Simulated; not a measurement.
# SbO6EuBa2, PBE: a self-consistent calculation at fixed positions

Program: an electronic-structure code (development build), plane waves with its own PAW datasets. The cell is disordered. It was generated, and needn't be a real material.

## Input

Lengths are in Å, energies in eV and positions fractional. Keys for the starting density, mixing and convergence are left out.

```yaml
crystal:
  lattice:
    - [5.421111, -1.105507, -0.901957]
    - [-0.460804, 5.822952, 0.088528]
    - [-0.238578, 0.559096, 5.231412]
  atoms:
    - { symbol: Sb, position: [0.461132, 0.378033, 0.655464] }
    - { symbol: O, position: [0.489111, 0.059214, 0.922956] }
    - { symbol: O, position: [0.157117, 0.037171, 0.509221] }
    - { symbol: O, position: [0.024461, 0.812497, 0.711886] }
    - { symbol: O, position: [0.543705, 0.464225, 0.098726] }
    - { symbol: O, position: [0.659742, 0.603115, 0.381533] }
    - { symbol: O, position: [0.788648, 0.625546, 0.84638] }
    - { symbol: Eu, position: [0.09882, 0.630464, 0.34103] }
    - { symbol: Ba, position: [0.096204, 0.166691, 0.01281] }
    - { symbol: Ba, position: [0.664904, 0.041301, 0.424801] }
kpoints:
  mp_grid: { grid: [4, 3, 4], shift: [0.0, 0.0, 0.0] }
magnetization:
  spin_polarized: false
scf:
  occupations: { method: fermi_dirac }
  lower_state_search: "off"
hamiltonian:
  pseudopotentials: { kind: paw }
  xc: pbe
basis:
  ecutwfc: 420
```

## Result

- Free energy: -30540.7543 eV per cell, -3054.0754 eV per atom (its zero depends on the PAW datasets)
- Energy extrapolated to zero smearing: -30540.2856 eV per cell
- Valence electrons: 88
- k-points at the start of the run: 26
- Spin: not polarised

Electrons near each atom are the smooth valence density's integral over a sphere (radii in Å: Sb 1.40, O 0.95, Eu 1.40, Ba 1.40). The spheres may overlap, only waves up to 11 Å⁻¹ are summed, and the values aren't ionic charges.

| Atom | Electrons |
|---|---|
| Sb 1 | 13.34 |
| O 2 | 5.55 |
| O 3 | 5.60 |
| O 4 | 5.52 |
| O 5 | 5.49 |
| O 6 | 5.57 |
| O 7 | 5.53 |
| Eu 8 | 14.83 |
| Ba 9 | 7.52 |
| Ba 10 | 7.50 |

Long-wave Fourier components of the smooth valence density, as its integral over the cell times exp(-iG·r), in electrons:

| h k l | d, Å | Re | Im |
|---|---|---|---|
| 0 1 0 | 5.604 | -9.07 | 1.47 |
| 1 0 0 | 5.281 | -2.81 | -3.35 |
| 0 0 1 | 5.121 | -11.6 | 1.06 |
| 1 -1 0 | 4.454 | 11.2 | -21.4 |
| 1 0 -1 | 4.109 | -1.62 | 10.9 |
| 0 1 1 | 3.913 | 9.69 | -1.45 |
| 1 -1 -1 | 3.803 | -8.73 | -11.1 |
| 0 1 -1 | 3.660 | -4.30 | -11.0 |
| 1 1 0 | 3.430 | 1.91 | 12.6 |
| 1 0 1 | 3.357 | -4.38 | -2.82 |
| 1 -1 1 | 3.043 | 9.69 | 13.8 |
| 1 1 -1 | 2.974 | -3.38 | -9.81 |
| 0 2 0 | 2.802 | 9.65 | -13.2 |
| 1 -2 0 | 2.788 | -13.7 | 14.9 |

This state isn't known to be the ground state.
